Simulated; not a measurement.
# Pd3Pr, PBE: a self-consistent calculation at fixed positions

Program: an electronic-structure code (development build), plane waves with its own PAW datasets. The cell matches entry 1540759 of the Crystallography Open Database, at 0.976 times its volume per atom.

## Input

Lengths are in Å, energies in eV and positions fractional. Keys for the starting density, mixing and convergence are left out.

```yaml
crystal:
  lattice:
    - [4.11245043, 0.0, 0.0]
    - [0.0, 4.11245043, 0.0]
    - [0.0, 0.0, 4.11245043]
  atoms:
    - { symbol: Pd, position: [0.0, 0.5, 0.5], spin: 1.0 }
    - { symbol: Pd, position: [0.5, 0.0, 0.5], spin: 1.0 }
    - { symbol: Pd, position: [0.5, 0.5, 0.0], spin: 1.0 }
    - { symbol: Pr, position: [0.0, 0.0, 0.0], spin: 2.0 }
kpoints:
  mp_grid: { grid: [5, 5, 5], shift: [0.5, 0.5, 0.5] }
magnetization:
  spin_polarized: true
scf:
  occupations: { method: gaussian, width: 0.1391 }
hamiltonian:
  pseudopotentials: { kind: paw }
  xc: pbe
basis:
  ecutwfc: 420
```

## Result

- Free energy: -27856.1122 eV per cell, -6964.0280 eV per atom (its zero depends on the PAW datasets)
- Energy extrapolated to zero smearing: -27856.0675 eV per cell
- Valence electrons: 67
- k-points at the start of the run: 63 (the crystal's symmetry wasn't imposed)
- Spin: collinear
- Total spin moment of the cell: about 1.7 μB

Electrons near each atom are the smooth valence density's integral over a sphere (radii in Å: Pd 1.40, Pr 1.40). The spheres may overlap, only waves up to 11 Å⁻¹ are summed, and the values aren't ionic charges. The spin moments are the program's own, from other spheres that don't overlap.

| Atom | Electrons | Spin moment, μB |
|---|---|---|
| Pd 1 | 17.36 | -0.04 |
| Pd 2 | 17.36 | -0.04 |
| Pd 3 | 17.36 | -0.04 |
| Pr 4 | 10.65 | 1.77 |

Long-wave Fourier components of the smooth valence density, as its integral over the cell times exp(-iG·r), in electrons:

| h k l | d, Å | Re | Im |
|---|---|---|---|
| 0 0 1 | 4.112 | -6.15 | 0.00 |
| 0 1 0 | 4.112 | -6.15 | 0.00 |
| 1 0 0 | 4.112 | -6.15 | 0.00 |
| 0 1 1 | 2.908 | -6.00 | 0.00 |
| 0 1 -1 | 2.908 | -6.01 | 0.00 |
| 1 0 1 | 2.908 | -6.00 | 0.00 |
| 1 0 -1 | 2.908 | -6.01 | 0.00 |
| 1 1 0 | 2.908 | -6.00 | 0.00 |
| 1 -1 0 | 2.908 | -6.01 | 0.00 |
| 1 1 1 | 2.374 | 31.5 | 0.00 |
| 1 1 -1 | 2.374 | 31.5 | 0.00 |
| 1 -1 1 | 2.374 | 31.5 | 0.00 |
| 1 -1 -1 | 2.374 | 31.5 | 0.00 |
| 0 0 2 | 2.056 | 25.7 | 0.00 |

This state isn't known to be the ground state. An open f shell has many self-consistent states, and a run often ends in a higher one.
